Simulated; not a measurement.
# ErH2, a composed functional +U: a self-consistent calculation at fixed positions

Program: an electronic-structure code (development build), plane waves with its own PAW datasets. The cell is a known structure type with other elements put in, then strained and with its atoms displaced. It was generated, and needn't be a real material.

## Input

Lengths are in Å, energies in eV and positions fractional. Keys for the starting density, mixing and convergence are left out.

```yaml
crystal:
  lattice:
    - [0.021734, 2.546182, 2.569394]
    - [2.571839, 0.031395, 2.559733]
    - [2.592719, 2.557402, 0.010515]
  atoms:
    - { symbol: Er, position: [0.981411, 0.996452, 0.986947] }
    - { symbol: H, position: [0.246939, 0.246545, 0.248185] }
    - { symbol: H, position: [0.724303, 0.738616, 0.767161] }
kpoints:
  mp_grid: { grid: [6, 6, 6], shift: [0.0, 0.5, 0.5] }
magnetization:
  spin_polarized: false
scf:
  occupations: { method: methfessel_paxton, width: 0.0133 }
hamiltonian:
  pseudopotentials: { kind: paw }
  xc: { exchange: r2scan, correlation: pbe }
  hubbard:
    projectors: all-electron-ortho-atomic
    sites: [{ species: Er, l: f, u_eff: 7.38 }]
basis:
  ecutwfc: 500
```

## Result

- Free energy: -12127.7049 eV per cell, -4042.5683 eV per atom (its zero depends on the PAW datasets)
- Energy extrapolated to zero smearing: -12127.7049 eV per cell
- Valence electrons: 24
- k-points at the start of the run: 108
- Spin: not polarised

Electrons near each atom are the smooth valence density's integral over a sphere (radii in Å: Er 1.40, H 0.66). The spheres may overlap, only waves up to 11 Å⁻¹ are summed, and the values aren't ionic charges.

| Atom | Electrons |
|---|---|
| Er 1 | 20.16 |
| H 2 | 0.73 |
| H 3 | 0.73 |

Eigenvalues of the Hubbard occupation matrices (for one spin):

- Er 1 4f: 0.01 0.99 0.99 0.99 1.00 1.00 1.00

Long-wave Fourier components of the smooth valence density, as its integral over the cell times exp(-iG·r), in electrons:

| h k l | d, Å | Re | Im |
|---|---|---|---|
| 1 1 1 | 2.975 | 14.4 | 3.21 |
| 0 0 1 | 2.959 | 14.6 | 1.18 |
| 1 0 0 | 2.942 | 14.3 | 1.68 |
| 0 1 0 | 2.927 | 14.5 | 0.32 |
| 0 1 1 | 2.571 | 11.6 | 1.38 |
| 1 1 0 | 2.559 | 11.6 | 1.62 |
| 1 0 1 | 2.536 | 11.3 | 2.52 |
| 1 1 2 | 1.821 | 9.70 | 2.79 |
| 1 2 1 | 1.814 | 9.78 | 2.33 |
| 1 0 -1 | 1.814 | 10.0 | 0.44 |
| 2 1 1 | 1.808 | 9.48 | 3.19 |
| 0 1 -1 | 1.794 | 9.88 | -0.46 |
| 1 -1 0 | 1.791 | 9.83 | 0.89 |
| 1 2 2 | 1.556 | 6.84 | 2.31 |

This state isn't known to be the ground state.
